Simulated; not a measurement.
# Li4Be2Si2O8, a composed functional: a self-consistent calculation at fixed positions

Program: an electronic-structure code (development build), plane waves with its own PAW datasets. The cell is a known structure type with other elements put in, at an estimated volume, with no exact symmetry. It was generated, and needn't be a real material. It carries a charge of -2 e.

## Input

Lengths are in Å, energies in eV and positions fractional. Keys for the starting density, mixing and convergence are left out.

```yaml
crystal:
  lattice:
    - [4.65359307, -0.12783591, -0.00391905]
    - [-0.13521054, 4.7995465, 0.12486263]
    - [-0.0402444, 0.15558978, 5.96816735]
  atoms:
    - { symbol: Li, position: [0.987437, 0.140102, 0.577903] }
    - { symbol: Li, position: [0.496884, 0.847175, 0.067312] }
    - { symbol: Li, position: [0.546465, 0.314747, 0.761911] }
    - { symbol: Li, position: [0.978923, 0.723131, 0.246855] }
    - { symbol: Be, position: [0.518503, 0.317451, 0.218361] }
    - { symbol: Be, position: [0.043327, 0.675232, 0.758925] }
    - { symbol: Si, position: [0.954523, 0.173178, 0.995047] }
    - { symbol: Si, position: [0.507001, 0.838956, 0.504105] }
    - { symbol: O, position: [0.366986, 0.1424, 0.046986] }
    - { symbol: O, position: [0.847799, 0.847104, 0.576486] }
    - { symbol: O, position: [0.425061, 0.153708, 0.456064] }
    - { symbol: O, position: [0.900493, 0.819109, 0.923298] }
    - { symbol: O, position: [0.419405, 0.648102, 0.265427] }
    - { symbol: O, position: [0.907403, 0.351083, 0.762281] }
    - { symbol: O, position: [0.883689, 0.334883, 0.203218] }
    - { symbol: O, position: [0.343005, 0.66007, 0.730406] }
kpoints:
  mp_grid: { grid: [4, 4, 3], shift: [0.0, 0.5, 0.0] }
magnetization:
  spin_polarized: false
scf:
  occupations: { method: fermi_dirac }
  lower_state_search: "off"
hamiltonian:
  pseudopotentials: { kind: paw }
  xc: { exchange: slater, correlation: vwn5 }
total_charge: -2
basis:
  ecutwfc: 420
```

## Result

- Free energy: -6638.6690 eV per cell, -414.9168 eV per atom (its zero depends on the PAW datasets)
- Energy extrapolated to zero smearing: -6638.6226 eV per cell
- Valence electrons: 74
- k-points at the start of the run: 24
- Spin: not polarised

Electrons near each atom are the smooth valence density's integral over a sphere (radii in Å: Li 1.40, Be 1.31, Si 1.40, O 0.95). The spheres may overlap, only waves up to 11 Å⁻¹ are summed, and the values aren't ionic charges.

| Atom | Electrons |
|---|---|
| Li 1 | 6.10 |
| Li 2 | 6.40 |
| Li 3 | 4.49 |
| Li 4 | 3.65 |
| Be 5 | 4.75 |
| Be 6 | 6.60 |
| Si 7 | 6.72 |
| Si 8 | 6.78 |
| O 9 | 5.89 |
| O 10 | 6.01 |
| O 11 | 5.93 |
| O 12 | 5.96 |
| O 13 | 5.88 |
| O 14 | 6.04 |
| O 15 | 5.96 |
| O 16 | 5.94 |

Long-wave Fourier components of the smooth valence density, as the integral over the cell of the density times exp(-iG·r), in electrons:

| h k l | d, Å | Re | Im |
|---|---|---|---|
| 0 0 1 | 5.962 | 1.65 | 2.46 |
| 0 1 0 | 4.789 | 2.71 | 0.75 |
| 1 0 0 | 4.648 | -0.07 | 2.38 |
| 0 1 1 | 3.832 | -3.70 | -1.97 |
| 1 0 -1 | 3.675 | 6.13 | -7.11 |
| 1 0 1 | 3.656 | 0.38 | 6.84 |
| 0 1 -1 | 3.643 | 1.58 | -1.63 |
| 1 -1 0 | 3.432 | -1.91 | 1.05 |
| 1 1 0 | 3.247 | -0.33 | 0.11 |
| 1 -1 -1 | 3.029 | -0.45 | -4.57 |
| 0 0 2 | 2.981 | -4.83 | -5.20 |
| 1 -1 1 | 2.923 | -3.56 | -0.48 |
| 1 1 1 | 2.890 | -5.93 | 0.17 |
| 1 1 -1 | 2.815 | 2.89 | -5.86 |

This state isn't known to be the ground state.
